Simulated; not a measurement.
# Sr4Ga2Ta2Cu12, r2SCAN: a self-consistent calculation at fixed positions

Program: an electronic-structure code (development build), plane waves with its own PAW datasets. The cell is disordered. It was generated, and needn't be a real material.

## Input

Lengths are in Å, energies in eV and positions fractional. Keys for the starting density, mixing and convergence are left out.

```yaml
crystal:
  lattice:
    - [6.565451, 0.083102, -0.487701]
    - [0.18538, 7.706354, 0.301868]
    - [0.806932, 0.109847, 6.160405]
  atoms:
    - { symbol: Sr, position: [0.094778, 0.551567, 0.437379] }
    - { symbol: Sr, position: [0.227619, 0.102266, 0.004481] }
    - { symbol: Sr, position: [0.315266, 0.46844, 0.847409] }
    - { symbol: Sr, position: [0.634441, 0.117728, 0.198216] }
    - { symbol: Ga, position: [0.368853, 0.299096, 0.493461] }
    - { symbol: Ga, position: [0.888964, 0.726381, 0.029173] }
    - { symbol: Ta, position: [0.978305, 0.90772, 0.326669] }
    - { symbol: Ta, position: [0.822312, 0.953815, 0.741533] }
    - { symbol: Cu, position: [0.190673, 0.794972, 0.855635] }
    - { symbol: Cu, position: [0.542652, 0.787687, 0.945304] }
    - { symbol: Cu, position: [0.985276, 0.248165, 0.301565] }
    - { symbol: Cu, position: [0.702722, 0.502063, 0.941058] }
    - { symbol: Cu, position: [0.339226, 0.80122, 0.259242] }
    - { symbol: Cu, position: [0.696521, 0.379462, 0.452037] }
    - { symbol: Cu, position: [0.466523, 0.018437, 0.627748] }
    - { symbol: Cu, position: [0.462731, 0.517825, 0.230917] }
    - { symbol: Cu, position: [0.133578, 0.099756, 0.588661] }
    - { symbol: Cu, position: [0.632068, 0.79322, 0.449918] }
    - { symbol: Cu, position: [0.623661, 0.239675, 0.786646] }
    - { symbol: Cu, position: [0.95941, 0.317168, 0.806608] }
kpoints:
  mp_grid: { grid: [3, 3, 3], shift: [0.0, 0.5, 0.5] }
magnetization:
  spin_polarized: false
scf:
  occupations: { method: fermi_dirac, width: 0.0896 }
  lower_state_search: "off"
hamiltonian:
  pseudopotentials: { kind: paw }
  xc: r2scan
basis:
  ecutwfc: 500
```

## Result

- Free energy: -121250.6247 eV per cell, -6062.5312 eV per atom (its zero depends on the PAW datasets)
- Energy extrapolated to zero smearing: -121250.4920 eV per cell
- Valence electrons: 320
- k-points at the start of the run: 14
- Spin: not polarised

Electrons near each atom are the smooth valence density's integral over a sphere (radii in Å: Sr 1.40, Ga 1.40, Ta 1.40, Cu 1.40). The spheres may overlap, only waves up to 11 Å⁻¹ are summed, and the values aren't ionic charges.

| Atom | Electrons |
|---|---|
| Sr 1 | 8.40 |
| Sr 2 | 8.50 |
| Sr 3 | 8.49 |
| Sr 4 | 8.41 |
| Ga 5 | 12.74 |
| Ga 6 | 12.64 |
| Ta 7 | 11.51 |
| Ta 8 | 11.39 |
| Cu 9 | 18.73 |
| Cu 10 | 18.95 |
| Cu 11 | 18.84 |
| Cu 12 | 18.86 |
| Cu 13 | 18.91 |
| Cu 14 | 18.84 |
| Cu 15 | 19.03 |
| Cu 16 | 18.90 |
| Cu 17 | 19.20 |
| Cu 18 | 18.73 |
| Cu 19 | 19.10 |
| Cu 20 | 18.78 |

Long-wave Fourier components of the smooth valence density, as its integral over the cell times exp(-iG·r), in electrons:

| h k l | d, Å | Re | Im |
|---|---|---|---|
| 0 1 0 | 7.697 | 9.21 | -5.84 |
| 1 0 0 | 6.571 | -27.8 | 14.0 |
| 0 0 1 | 6.194 | -9.35 | 13.7 |
| 1 1 0 | 5.074 | 25.4 | -48.9 |
| 0 1 1 | 4.968 | 0.90 | 57.6 |
| 1 -1 0 | 4.924 | -3.78 | 1.21 |
| 0 1 -1 | 4.695 | -46.1 | 15.9 |
| 1 0 1 | 4.635 | -5.67 | 12.5 |
| 1 0 -1 | 4.389 | 9.33 | 4.23 |
| 1 1 1 | 4.089 | 7.06 | -24.3 |
| 1 -1 1 | 3.861 | 13.4 | -28.5 |
| 0 2 0 | 3.849 | -39.2 | 38.9 |
| 1 -1 -1 | 3.847 | -31.0 | 16.4 |
| 1 1 -1 | 3.780 | 21.7 | 14.4 |

This state isn't known to be the ground state.
